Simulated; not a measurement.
# Tb2TeSeSb4, LDA: a self-consistent calculation at fixed positions

Program: an electronic-structure code (development build), plane waves with its own PAW datasets. The cell is a crystal's, with a point defect. It was generated, and needn't be a real material.

## Input

Lengths are in Å, energies in eV and positions fractional. Keys for the starting density, mixing and convergence are left out.

```yaml
crystal:
  lattice:
    - [4.456483, -0.011832, -0.01044]
    - [-0.011832, 4.473843, -0.012993]
    - [-0.024254, -0.030185, 10.252915]
  atoms:
    - { symbol: Tb, position: [0.2244, 0.227284, 0.751449] }
    - { symbol: Tb, position: [0.745451, 0.734882, 0.256841] }
    - { symbol: Te, position: [0.775283, 0.235779, 0.995188] }
    - { symbol: Se, position: [0.236307, 0.727477, 0.006726] }
    - { symbol: Sb, position: [0.762361, 0.281792, 0.499567] }
    - { symbol: Sb, position: [0.27005, 0.76667, 0.495996] }
    - { symbol: Sb, position: [0.251546, 0.223115, 0.15791] }
    - { symbol: Sb, position: [0.771393, 0.748705, 0.844313] }
kpoints:
  mp_grid: { grid: [4, 4, 2], shift: [0.0, 0.5, 0.5] }
magnetization:
  spin_polarized: false
scf:
  occupations: { method: fermi_dirac }
  lower_state_search: "off"
hamiltonian:
  pseudopotentials: { kind: paw }
  xc: lda
basis:
  ecutwfc: 420
```

## Result

- Free energy: -57013.0119 eV per cell, -7126.6265 eV per atom (its zero depends on the PAW datasets)
- Energy extrapolated to zero smearing: -57012.1849 eV per cell
- Valence electrons: 130
- k-points at the start of the run: 16
- Spin: not polarised

Electrons near each atom are the smooth valence density's integral over a sphere (radii in Å: Tb 1.40, Te 1.40, Se 1.40, Sb 1.40). The spheres may overlap, only waves up to 11 Å⁻¹ are summed, and the values aren't ionic charges.

| Atom | Electrons |
|---|---|
| Tb 1 | 16.88 |
| Tb 2 | 16.88 |
| Te 3 | 14.40 |
| Se 4 | 15.19 |
| Sb 5 | 13.08 |
| Sb 6 | 13.07 |
| Sb 7 | 13.27 |
| Sb 8 | 13.31 |

Long-wave Fourier components of the smooth valence density, as its integral over the cell times exp(-iG·r), in electrons:

| h k l | d, Å | Re | Im |
|---|---|---|---|
| 0 0 1 | 10.253 | 17.1 | -0.68 |
| 0 0 2 | 5.126 | 10.5 | 2.08 |
| 0 1 0 | 4.474 | 0.71 | 1.35 |
| 1 0 0 | 4.456 | 5.90 | -0.95 |
| 0 1 -1 | 4.109 | -9.73 | -1.51 |
| 1 0 -1 | 4.094 | -4.45 | -5.98 |
| 0 1 1 | 4.092 | 12.3 | 2.18 |
| 1 0 1 | 4.080 | 13.0 | 2.12 |
| 0 0 3 | 3.418 | -15.4 | -1.05 |
| 0 1 -2 | 3.381 | 14.5 | 2.97 |
| 1 0 -2 | 3.371 | 19.8 | -2.45 |
| 0 1 2 | 3.361 | -20.2 | 0.13 |
| 1 0 2 | 3.355 | -19.7 | 0.06 |
| 1 -1 0 | 3.166 | 3.19 | -1.42 |

This state isn't known to be the ground state.
